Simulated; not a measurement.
# Na2Te2Zr2, r2SCAN: a self-consistent calculation at fixed positions

Program: an electronic-structure code (development build), plane waves with its own PAW datasets. The cell is a known structure type with other elements put in, at an estimated volume. It was generated, and needn't be a real material.

## Input

Lengths are in Å, energies in eV and positions fractional. Keys for the starting density, mixing and convergence are left out.

```yaml
crystal:
  lattice:
    - [3.928623, 0.0, 0.0]
    - [0.0, 3.928623, 0.0]
    - [0.0, 0.0, 8.738289]
  atoms:
    - { symbol: Na, position: [0.0, 0.0, 0.0] }
    - { symbol: Na, position: [0.5, 0.5, 0.0] }
    - { symbol: Te, position: [0.0, 0.5, 0.628] }
    - { symbol: Te, position: [0.5, 0.0, 0.372] }
    - { symbol: Zr, position: [0.0, 0.5, 0.249] }
    - { symbol: Zr, position: [0.5, 0.0, 0.751] }
kpoints:
  mp_grid: { grid: [5, 5, 2], shift: [0.0, 0.0, 0.5] }
magnetization:
  spin_polarized: false
scf:
  occupations: { method: fermi_dirac }
  lower_state_search: "off"
hamiltonian:
  pseudopotentials: { kind: paw }
  xc: r2scan
basis:
  ecutwfc: 500
```

## Result

- Free energy: -25355.9215 eV per cell, -4225.9869 eV per atom (its zero depends on the PAW datasets)
- Energy extrapolated to zero smearing: -25355.8305 eV per cell
- Valence electrons: 74
- k-points at the start of the run: 6
- Spin: not polarised

Electrons near each atom are the smooth valence density's integral over a sphere (radii in Å: Na 1.40, Te 1.40, Zr 1.40). The spheres may overlap, only waves up to 11 Å⁻¹ are summed, and the values aren't ionic charges.

| Atom | Electrons |
|---|---|
| Na 1 | 8.63 |
| Na 2 | 8.63 |
| Te 3 | 14.23 |
| Te 4 | 14.23 |
| Zr 5 | 10.00 |
| Zr 6 | 10.00 |

Long-wave Fourier components of the smooth valence density, as its integral over the cell times exp(-iG·r), in electrons:

| h k l | d, Å | Re | Im |
|---|---|---|---|
| 0 0 1 | 8.738 | -3.38 | 0.00 |
| 0 0 2 | 4.369 | -2.36 | 0.00 |
| 0 1 1 | 3.583 | 0.00 | -1.48 |
| 0 1 -1 | 3.583 | 0.00 | 1.48 |
| 1 0 1 | 3.583 | 0.00 | 1.48 |
| 1 0 -1 | 3.583 | 0.00 | -1.48 |
| 0 1 2 | 2.921 | 0.00 | 18.4 |
| 0 1 -2 | 2.921 | 0.00 | -18.4 |
| 1 0 2 | 2.921 | 0.00 | -18.4 |
| 1 0 -2 | 2.921 | 0.00 | 18.4 |
| 0 0 3 | 2.913 | 26.7 | 0.00 |
| 1 1 0 | 2.778 | -15.4 | 0.00 |
| 1 -1 0 | 2.778 | -15.4 | 0.00 |
| 1 1 1 | 2.647 | 24.0 | 0.00 |

This state isn't known to be the ground state.
